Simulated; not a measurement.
# Tl6Se6As2, r2SCAN: a self-consistent calculation at fixed positions

Program: an electronic-structure code (development build), plane waves with its own PAW datasets. The cell is a slab in vacuum. It was generated, and needn't be a real material.

## Input

Lengths are in Å, energies in eV and positions fractional. Keys for the starting density, mixing and convergence are left out.

```yaml
crystal:
  lattice:
    - [6.174986, 0.0, 0.0]
    - [-1.718125, 5.923286, 0.0]
    - [0.0, 0.0, 25.82820292]
  atoms:
    - { symbol: Tl, position: [0.864799, 0.275282, 0.45985869] }
    - { symbol: Tl, position: [0.487422, 0.905765, 0.67090239] }
    - { symbol: Tl, position: [0.110145, 0.11747, 0.32909762] }
    - { symbol: Tl, position: [0.722068, 0.753218, 0.54091432] }
    - { symbol: Tl, position: [0.265465, 0.892741, 0.45775152] }
    - { symbol: Tl, position: [0.864863, 0.509428, 0.66660225] }
    - { symbol: Se, position: [0.539855, 0.937477, 0.33897952] }
    - { symbol: Se, position: [0.150276, 0.542102, 0.55051697] }
    - { symbol: Se, position: [0.411473, 0.407503, 0.42496648] }
    - { symbol: Se, position: [0.000184, 0.046048, 0.62623683] }
    - { symbol: Se, position: [0.940343, 0.577031, 0.33621928] }
    - { symbol: Se, position: [0.560233, 0.193722, 0.55432773] }
    - { symbol: As, position: [0.592557, 0.605078, 0.3665102] }
    - { symbol: As, position: [0.200233, 0.25553, 0.57160619] }
kpoints:
  mp_grid: { grid: [3, 3, 1], shift: [0.5, 0.5, 0.0] }
magnetization:
  spin_polarized: false
scf:
  occupations: { method: fermi_dirac }
  lower_state_search: "off"
hamiltonian:
  pseudopotentials: { kind: paw }
  xc: r2scan
efield:
  axis: 3
  dipole_correction: true
basis:
  ecutwfc: 500
```

## Result

- Free energy: -111347.2384 eV per cell, -7953.3742 eV per atom (its zero depends on the PAW datasets)
- Energy extrapolated to zero smearing: -111347.1304 eV per cell
- Valence electrons: 204
- k-points at the start of the run: 5
- Spin: not polarised

Electrons near each atom are the smooth valence density's integral over a sphere (radii in Å: Tl 1.40, Se 1.40, As 1.40). The spheres may overlap, only waves up to 11 Å⁻¹ are summed, and the values aren't ionic charges.

| Atom | Electrons |
|---|---|
| Tl 1 | 11.20 |
| Tl 2 | 11.13 |
| Tl 3 | 11.15 |
| Tl 4 | 11.20 |
| Tl 5 | 11.17 |
| Tl 6 | 11.14 |
| Se 7 | 14.99 |
| Se 8 | 15.54 |
| Se 9 | 15.29 |
| Se 10 | 15.29 |
| Se 11 | 14.94 |
| Se 12 | 15.00 |
| As 13 | 14.52 |
| As 14 | 15.05 |

Long-wave Fourier components of the smooth valence density, as the integral over the cell of the density times exp(-iG·r), in electrons:

| h k l | d, Å | Re | Im |
|---|---|---|---|
| 0 0 1 | 25.828 | -151 | -9.53 |
| 0 0 2 | 12.914 | 39.7 | 4.18 |
| 0 0 3 | 8.609 | 40.6 | 15.7 |
| 0 0 4 | 6.457 | -42.8 | -34.3 |
| 1 0 0 | 5.931 | -1.44 | -2.03 |
| 0 1 0 | 5.923 | -4.40 | -8.35 |
| 1 0 1 | 5.780 | 4.35 | 18.2 |
| 1 0 -1 | 5.780 | 1.88 | -5.16 |
| 0 1 1 | 5.773 | 16.2 | 22.4 |
| 0 1 -1 | 5.773 | -2.11 | 3.10 |
| 1 0 2 | 5.389 | -9.63 | -36.5 |
| 1 0 -2 | 5.389 | -2.04 | 6.85 |
| 0 1 2 | 5.384 | -25.7 | -35.7 |
| 0 1 -2 | 5.384 | 3.31 | -4.34 |

This state isn't known to be the ground state.
